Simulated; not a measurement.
# Fe2In2Co4IrMn3N, PBEsol: a self-consistent calculation at fixed positions

Program: an electronic-structure code (development build), plane waves with its own PAW datasets. The cell is a stack of two films. It was generated, and needn't be a real material.

## Input

Lengths are in Å, energies in eV and positions fractional. Keys for the starting density, mixing and convergence are left out.

```yaml
crystal:
  lattice:
    - [4.856721, -0.042128, 0.042223]
    - [-0.034803, 4.084296, 0.026933]
    - [0.076276, 0.058894, 8.942353]
  atoms:
    - { symbol: Fe, position: [0.979677, 0.927957, 0.130916] }
    - { symbol: Fe, position: [0.446075, 0.431087, 0.424579] }
    - { symbol: In, position: [0.481169, 0.916993, 0.150444] }
    - { symbol: In, position: [0.984884, 0.45151, 0.426381] }
    - { symbol: Co, position: [0.23819, 0.444795, 0.13437] }
    - { symbol: Co, position: [0.731527, 0.945546, 0.422944] }
    - { symbol: Co, position: [0.742447, 0.481337, 0.1334] }
    - { symbol: Co, position: [0.223226, 0.924334, 0.422804] }
    - { symbol: Ir, position: [0.317192, 0.326106, 0.701754] }
    - { symbol: Mn, position: [0.806028, 0.32601, 0.893781] }
    - { symbol: Mn, position: [0.827532, 0.847668, 0.696615] }
    - { symbol: Mn, position: [0.312081, 0.808746, 0.871439] }
    - { symbol: "N", position: [0.826334, 0.798071, 0.885008] }
kpoints:
  mp_grid: { grid: [4, 5, 2], shift: [0.5, 0.5, 0.0] }
magnetization:
  spin_polarized: false
scf:
  occupations: { method: fermi_dirac }
  lower_state_search: "off"
hamiltonian:
  pseudopotentials: { kind: paw }
  xc: pbesol
basis:
  ecutwfc: 420
```

## Result

- Free energy: -64091.9472 eV per cell, -4930.1498 eV per atom (its zero depends on the PAW datasets)
- Energy extrapolated to zero smearing: -64091.4763 eV per cell
- Valence electrons: 193
- k-points at the start of the run: 20
- Spin: not polarised

Electrons near each atom are the smooth valence density's integral over a sphere (radii in Å: Fe 1.40, In 1.40, Co 1.39, Ir 1.40, Mn 1.40, N 1.02). The spheres may overlap, only waves up to 11 Å⁻¹ are summed, and the values aren't ionic charges.

| Atom | Electrons |
|---|---|
| Fe 1 | 16.14 |
| Fe 2 | 16.12 |
| In 3 | 12.30 |
| In 4 | 12.21 |
| Co 5 | 17.04 |
| Co 6 | 17.01 |
| Co 7 | 17.34 |
| Co 8 | 17.15 |
| Ir 9 | 15.66 |
| Mn 10 | 14.67 |
| Mn 11 | 14.92 |
| Mn 12 | 14.33 |
| N 13 | 4.94 |

Long-wave Fourier components of the smooth valence density, as its integral over the cell times exp(-iG·r), in electrons:

| h k l | d, Å | Re | Im |
|---|---|---|---|
| 0 0 1 | 8.941 | 1.10 | -22.0 |
| 1 0 0 | 4.856 | 3.76 | -0.21 |
| 0 0 2 | 4.470 | 5.37 | 4.42 |
| 1 0 1 | 4.298 | 5.16 | 7.18 |
| 1 0 -1 | 4.236 | 8.47 | 7.67 |
| 0 1 0 | 4.084 | -1.29 | 9.96 |
| 0 1 1 | 3.733 | -9.50 | 5.82 |
| 0 1 -1 | 3.696 | -12.9 | -2.50 |
| 1 0 2 | 3.318 | 1.81 | -3.82 |
| 1 0 -2 | 3.261 | 0.42 | 8.47 |
| 1 -1 0 | 3.152 | 12.5 | -0.08 |
| 1 1 0 | 3.099 | 4.95 | 11.9 |
| 0 1 2 | 3.035 | -2.85 | 10.5 |
| 0 1 -2 | 2.995 | 3.61 | -12.6 |

This state isn't known to be the ground state.
